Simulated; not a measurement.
# Os8, a composed functional: a self-consistent calculation at fixed positions

Program: an electronic-structure code (development build), plane waves with its own PAW datasets. The cell is strained, with displaced atoms. It was generated, and needn't be a real material.

## Input

Lengths are in Å, energies in eV and positions fractional. Keys for the starting density, mixing and convergence are left out.

```yaml
crystal:
  lattice:
    - [-3.811658, 1.927987, 1.906345]
    - [1.92296, -1.933801, 3.852765]
    - [3.808057, 3.842428, 0.006345]
  atoms:
    - { symbol: Os, position: [0.025573, 0.99704, 0.017076] }
    - { symbol: Os, position: [0.97322, 0.000352, 0.512456] }
    - { symbol: Os, position: [0.00188, 0.484124, 0.742807] }
    - { symbol: Os, position: [0.007717, 0.475551, 0.231745] }
    - { symbol: Os, position: [0.481257, 0.728498, 0.114261] }
    - { symbol: Os, position: [0.499708, 0.73847, 0.621118] }
    - { symbol: Os, position: [0.487085, 0.257455, 0.383564] }
    - { symbol: Os, position: [0.496428, 0.272455, 0.876979] }
kpoints:
  mp_grid: { grid: [4, 4, 4], shift: [0.5, 0.5, 0.0] }
magnetization:
  spin_polarized: false
scf:
  occupations: { method: fermi_dirac }
  lower_state_search: "off"
hamiltonian:
  pseudopotentials: { kind: paw }
  xc:
    exchange: { pbe: { weight: 1.0, kappa: 0.836, mu: 0.2486 } }
    correlation: { pbe: { weight: 1.0, beta: 0.0419 } }
basis:
  ecutwfc: 420
```

## Result

- Free energy: -91577.2749 eV per cell, -11447.1594 eV per atom (its zero depends on the PAW datasets)
- Energy extrapolated to zero smearing: -91577.1741 eV per cell
- Valence electrons: 128
- k-points at the start of the run: 32
- Spin: not polarised

Electrons near each atom are the smooth valence density's integral over a sphere (radii in Å: Os 1.40). The spheres may overlap, only waves up to 11 Å⁻¹ are summed, and the values aren't ionic charges.

| Atom | Electrons |
|---|---|
| Os 1 | 15.21 |
| Os 2 | 15.17 |
| Os 3 | 15.29 |
| Os 4 | 15.28 |
| Os 5 | 15.25 |
| Os 6 | 15.21 |
| Os 7 | 15.28 |
| Os 8 | 15.27 |

Long-wave Fourier components of the smooth valence density, as its integral over the cell times exp(-iG·r), in electrons:

| h k l | d, Å | Re | Im |
|---|---|---|---|
| 0 0 1 | 5.185 | 0.88 | 0.51 |
| 0 1 0 | 4.646 | -4.72 | -2.96 |
| 1 0 0 | 4.420 | -0.22 | -3.37 |
| 1 0 -1 | 3.968 | 2.88 | -3.25 |
| 0 1 -1 | 3.556 | -1.31 | 1.43 |
| 1 -1 0 | 3.528 | 3.98 | 3.42 |
| 0 1 1 | 3.372 | -2.54 | -0.04 |
| 1 -1 -1 | 3.209 | -1.38 | -2.79 |
| 1 0 1 | 2.971 | -1.00 | -4.21 |
| 1 1 0 | 2.953 | 3.58 | -1.30 |
| 1 1 -1 | 2.856 | 1.70 | -2.68 |
| 1 -1 1 | 2.692 | -0.30 | -2.00 |
| 0 0 2 | 2.593 | 2.39 | -5.27 |
| 1 0 -2 | 2.580 | -2.39 | 5.62 |

This state isn't known to be the ground state.
